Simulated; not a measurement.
# Pb2Ti2O6, r2SCAN: a self-consistent calculation at fixed positions

Program: an electronic-structure code (development build), plane waves with its own PAW datasets. The cell matches entry 2107526 of the Crystallography Open Database, at 0.975 times its volume per atom.

## Input

Lengths are in Å, energies in eV and positions fractional. Keys for the starting density, mixing and convergence are left out.

```yaml
crystal:
  lattice:
    - [3.909973, 0.0, 0.0]
    - [0.0, 7.819946, 0.0]
    - [0.0, 0.0, 4.00575172]
  atoms:
    - { symbol: Pb, position: [0.0, 0.0, 0.0] }
    - { symbol: Pb, position: [0.0, 0.5, 0.0] }
    - { symbol: Ti, position: [0.5, 0.25, 0.525] }
    - { symbol: Ti, position: [0.5, 0.75, 0.525] }
    - { symbol: O, position: [0.5, 0.25, 0.072] }
    - { symbol: O, position: [0.5, 0.75, 0.072] }
    - { symbol: O, position: [0.5, 0.0, 0.572] }
    - { symbol: O, position: [0.5, 0.5, 0.572] }
    - { symbol: O, position: [0.0, 0.25, 0.572] }
    - { symbol: O, position: [0.0, 0.75, 0.572] }
kpoints:
  mp_grid: { grid: [5, 3, 5], shift: [0.0, 0.5, 0.5] }
magnetization:
  spin_polarized: true
scf:
  occupations: { method: fermi_dirac }
hamiltonian:
  pseudopotentials: { kind: paw }
  xc: r2scan
basis:
  ecutwfc: 500
```

## Result

- Free energy: -32271.6605 eV per cell, -3227.1661 eV per atom (its zero depends on the PAW datasets)
- Energy extrapolated to zero smearing: -32271.6605 eV per cell
- Valence electrons: 88
- k-points at the start of the run: 18
- Spin: collinear, with every site's spin moment under 0.01 μB

Electrons near each atom are the smooth valence density's integral over a sphere (radii in Å: Pb 1.40, Ti 1.40, O 0.95). The spheres may overlap, only waves up to 11 Å⁻¹ are summed, and the values aren't ionic charges.

| Atom | Electrons |
|---|---|
| Pb 1 | 11.80 |
| Pb 2 | 11.80 |
| Ti 3 | 12.00 |
| Ti 4 | 12.00 |
| O 5 | 5.74 |
| O 6 | 5.74 |
| O 7 | 5.75 |
| O 8 | 5.75 |
| O 9 | 5.75 |
| O 10 | 5.75 |

Long-wave Fourier components of the smooth valence density, as its integral over the cell times exp(-iG·r), in electrons:

| h k l | d, Å | Re | Im |
|---|---|---|---|
| 0 0 1 | 4.006 | -7.48 | 7.10 |
| 0 2 0 | 3.910 | -8.68 | 0.00 |
| 1 0 0 | 3.910 | -8.68 | 0.00 |
| 0 2 1 | 2.798 | 19.4 | 1.66 |
| 0 2 -1 | 2.798 | 19.4 | -1.66 |
| 1 0 1 | 2.798 | 19.4 | 1.66 |
| 1 0 -1 | 2.798 | 19.4 | -1.66 |
| 1 2 0 | 2.765 | 18.4 | 0.00 |
| 1 -2 0 | 2.765 | 18.4 | 0.00 |
| 1 2 1 | 2.275 | 19.0 | -7.77 |
| 1 2 -1 | 2.275 | 19.0 | 7.77 |
| 1 -2 1 | 2.275 | 19.0 | -7.77 |
| 1 -2 -1 | 2.275 | 19.0 | 7.77 |
| 0 0 2 | 2.003 | 29.0 | -17.5 |

This state isn't known to be the ground state.
